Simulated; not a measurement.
# Co4N2, PBEsol: a self-consistent calculation at fixed positions

Program: an electronic-structure code (development build), plane waves with its own PAW datasets. The cell is strained, with displaced atoms. It was generated, and needn't be a real material.

## Input

Lengths are in Å, energies in eV and positions fractional. Keys for the starting density, mixing and convergence are left out.

```yaml
crystal:
  lattice:
    - [2.855102, -0.012483, 0.013825]
    - [-0.020147, 4.707183, -0.018158]
    - [0.021047, -0.017128, 4.543309]
  atoms:
    - { symbol: Co, position: [0.9313, 0.369691, 0.252739] }
    - { symbol: Co, position: [0.50421, 0.181651, 0.772568] }
    - { symbol: Co, position: [0.976859, 0.648164, 0.687166] }
    - { symbol: Co, position: [0.522014, 0.812604, 0.25453] }
    - { symbol: "N", position: [0.994215, 0.06481, 0.011372] }
    - { symbol: "N", position: [0.528472, 0.426244, 0.454834] }
kpoints:
  mp_grid: { grid: [6, 4, 4], shift: [0.0, 0.0, 0.0] }
magnetization:
  spin_polarized: false
scf:
  occupations: { method: fermi_dirac }
  lower_state_search: "off"
hamiltonian:
  pseudopotentials: { kind: paw }
  xc: pbesol
basis:
  ecutwfc: 420
```

## Result

- Free energy: -21125.7976 eV per cell, -3520.9663 eV per atom (its zero depends on the PAW datasets)
- Energy extrapolated to zero smearing: -21125.6558 eV per cell
- Valence electrons: 78
- k-points at the start of the run: 52
- Spin: not polarised

Electrons near each atom are the smooth valence density's integral over a sphere (radii in Å: Co 1.39, N 1.02). The spheres may overlap, only waves up to 11 Å⁻¹ are summed, and the values aren't ionic charges.

| Atom | Electrons |
|---|---|
| Co 1 | 18.68 |
| Co 2 | 17.45 |
| Co 3 | 16.81 |
| Co 4 | 16.76 |
| N 5 | 4.94 |
| N 6 | 5.55 |

Long-wave Fourier components of the smooth valence density, as its integral over the cell times exp(-iG·r), in electrons:

| h k l | d, Å | Re | Im |
|---|---|---|---|
| 0 1 0 | 4.707 | -7.02 | -2.18 |
| 0 0 1 | 4.543 | -4.09 | -2.72 |
| 0 1 -1 | 3.281 | 5.83 | -8.59 |
| 0 1 1 | 3.256 | 14.0 | -3.06 |
| 1 0 0 | 2.855 | -1.05 | 9.69 |
| 1 -1 0 | 2.450 | -18.8 | -5.36 |
| 1 1 0 | 2.432 | -16.2 | -2.30 |
| 1 0 1 | 2.428 | 4.06 | -0.50 |
| 1 0 -1 | 2.407 | -5.09 | -1.62 |
| 0 2 0 | 2.353 | -15.3 | 0.07 |
| 0 0 2 | 2.272 | -34.2 | -2.57 |
| 1 -1 1 | 2.168 | 32.6 | 6.58 |
| 1 1 1 | 2.148 | -31.7 | -5.52 |
| 1 -1 -1 | 2.146 | -28.8 | 1.67 |

This state isn't known to be the ground state.
